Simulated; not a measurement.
# Na4Hg4Li2Ge2Se4, r2SCAN: a self-consistent calculation at fixed positions

Program: an electronic-structure code (development build), plane waves with its own PAW datasets. The cell is a stack of two films. It was generated, and needn't be a real material.

## Input

Lengths are in Å, energies in eV and positions fractional. Keys for the starting density, mixing and convergence are left out.

```yaml
crystal:
  lattice:
    - [5.373115, 0.075557, -0.152466]
    - [-0.046443, 5.885958, -0.044483]
    - [-0.35554, -0.100535, 12.697676]
  atoms:
    - { symbol: Na, position: [0.556711, 0.746708, 0.069173] }
    - { symbol: Na, position: [0.986497, 0.729756, 0.445679] }
    - { symbol: Hg, position: [0.481516, 0.497667, 0.295405] }
    - { symbol: Hg, position: [0.001286, 0.046169, 0.195042] }
    - { symbol: Hg, position: [0.978912, 0.299114, 0.414487] }
    - { symbol: Hg, position: [0.485987, 0.224555, 0.120955] }
    - { symbol: Na, position: [0.468108, 0.98972, 0.351843] }
    - { symbol: Na, position: [0.009909, 0.55733, 0.169271] }
    - { symbol: Li, position: [0.337908, 0.692978, 0.855013] }
    - { symbol: Li, position: [0.924956, 0.587258, 0.634142] }
    - { symbol: Ge, position: [0.834106, 0.047782, 0.826131] }
    - { symbol: Ge, position: [0.414696, 0.120996, 0.670717] }
    - { symbol: Se, position: [0.309623, 0.132245, 0.834999] }
    - { symbol: Se, position: [0.896375, 0.158899, 0.645639] }
    - { symbol: Se, position: [0.846899, 0.695593, 0.851249] }
    - { symbol: Se, position: [0.297547, 0.64384, 0.668446] }
kpoints:
  mp_grid: { grid: [4, 3, 2], shift: [0.0, 0.5, 0.0] }
magnetization:
  spin_polarized: false
scf:
  occupations: { method: cold, width: 0.1112 }
  lower_state_search: "off"
hamiltonian:
  pseudopotentials: { kind: paw }
  xc: r2scan
basis:
  ecutwfc: 500
```

## Result

- Free energy: -92197.0656 eV per cell, -5762.3166 eV per atom (its zero depends on the PAW datasets)
- Energy extrapolated to zero smearing: -92197.0683 eV per cell
- Valence electrons: 214
- k-points at the start of the run: 14
- Spin: not polarised

Electrons near each atom are the smooth valence density's integral over a sphere (radii in Å: Na 1.40, Hg 1.40, Li 1.40, Ge 1.40, Se 1.40). The spheres may overlap, only waves up to 11 Å⁻¹ are summed, and the values aren't ionic charges.

| Atom | Electrons |
|---|---|
| Na 1 | 8.24 |
| Na 2 | 8.33 |
| Hg 3 | 18.64 |
| Hg 4 | 18.60 |
| Hg 5 | 18.59 |
| Hg 6 | 18.62 |
| Na 7 | 8.26 |
| Na 8 | 8.30 |
| Li 9 | 2.75 |
| Li 10 | 3.12 |
| Ge 11 | 13.20 |
| Ge 12 | 12.87 |
| Se 13 | 15.24 |
| Se 14 | 15.09 |
| Se 15 | 15.29 |
| Se 16 | 15.10 |

Long-wave Fourier components of the smooth valence density, as its integral over the cell times exp(-iG·r), in electrons:

| h k l | d, Å | Re | Im |
|---|---|---|---|
| 0 0 1 | 12.681 | -3.14 | -0.92 |
| 0 0 2 | 6.341 | -52.2 | -4.29 |
| 0 1 0 | 5.886 | 17.5 | -26.3 |
| 0 1 -1 | 5.369 | 23.3 | -12.6 |
| 1 0 0 | 5.367 | 7.13 | -3.22 |
| 0 1 1 | 5.309 | 2.85 | 28.9 |
| 1 0 -1 | 5.046 | -20.2 | 0.49 |
| 1 0 1 | 4.846 | -16.6 | 14.5 |
| 0 1 -2 | 4.346 | 1.46 | 14.1 |
| 0 1 2 | 4.282 | -22.5 | 3.02 |
| 0 0 3 | 4.227 | -13.9 | -15.5 |
| 1 0 -2 | 4.215 | 20.9 | -3.12 |
| 1 0 2 | 3.987 | -3.97 | 23.4 |
| 1 1 0 | 3.977 | 2.64 | 7.44 |

This state isn't known to be the ground state.
